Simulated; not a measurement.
# Pd3Ta, r2SCAN: a self-consistent calculation at fixed positions

Program: an electronic-structure code (development build), plane waves with its own PAW datasets. The cell is disordered. It was generated, and needn't be a real material.

## Input

Lengths are in Å, energies in eV and positions fractional. Keys for the starting density, mixing and convergence are left out.

```yaml
crystal:
  lattice:
    - [3.82028, -0.953682, -0.213393]
    - [-0.37894, 3.992578, 0.039317]
    - [0.644858, -0.328463, 4.318723]
  atoms:
    - { symbol: Pd, position: [0.581509, 0.528662, 0.946283] }
    - { symbol: Pd, position: [0.991396, 0.624027, 0.350681] }
    - { symbol: Ta, position: [0.978717, 0.144756, 0.735085] }
    - { symbol: Pd, position: [0.579292, 0.04791, 0.267092] }
kpoints:
  mp_grid: { grid: [5, 5, 4], shift: [0.0, 0.0, 0.5] }
magnetization:
  spin_polarized: false
scf:
  occupations: { method: fermi_dirac, width: 0.0713 }
  lower_state_search: "off"
hamiltonian:
  pseudopotentials: { kind: paw }
  xc: r2scan
basis:
  ecutwfc: 500
```

## Result

- Free energy: -30899.8688 eV per cell, -7724.9672 eV per atom (its zero depends on the PAW datasets)
- Energy extrapolated to zero smearing: -30899.8445 eV per cell
- Valence electrons: 67
- k-points at the start of the run: 50
- Spin: not polarised

Electrons near each atom are the smooth valence density's integral over a sphere (radii in Å: Pd 1.40, Ta 1.40). The spheres may overlap, only waves up to 11 Å⁻¹ are summed, and the values aren't ionic charges.

| Atom | Electrons |
|---|---|
| Pd 1 | 17.82 |
| Pd 2 | 17.82 |
| Ta 3 | 11.19 |
| Pd 4 | 17.90 |

Long-wave Fourier components of the smooth valence density, as the integral over the cell of the density times exp(-iG·r), in electrons:

| h k l | d, Å | Re | Im |
|---|---|---|---|
| 0 0 1 | 4.349 | 2.65 | -12.2 |
| 0 1 0 | 3.778 | -5.04 | 1.49 |
| 1 0 0 | 3.705 | -2.14 | 14.8 |
| 1 -1 0 | 3.225 | -5.20 | -4.59 |
| 1 0 1 | 2.949 | -12.5 | 7.96 |
| 0 1 -1 | 2.919 | -14.6 | 2.18 |
| 0 1 1 | 2.789 | -0.02 | -6.10 |
| 1 -1 1 | 2.745 | 6.60 | 23.3 |
| 1 0 -1 | 2.707 | -17.6 | 0.73 |
| 1 -1 -1 | 2.459 | 20.3 | -19.5 |
| 1 1 0 | 2.296 | -2.81 | 3.61 |
| 0 0 2 | 2.175 | -8.14 | 14.2 |
| 1 1 1 | 2.052 | 23.0 | 6.50 |
| 1 1 -1 | 2.009 | -4.31 | -21.7 |

This state isn't known to be the ground state.
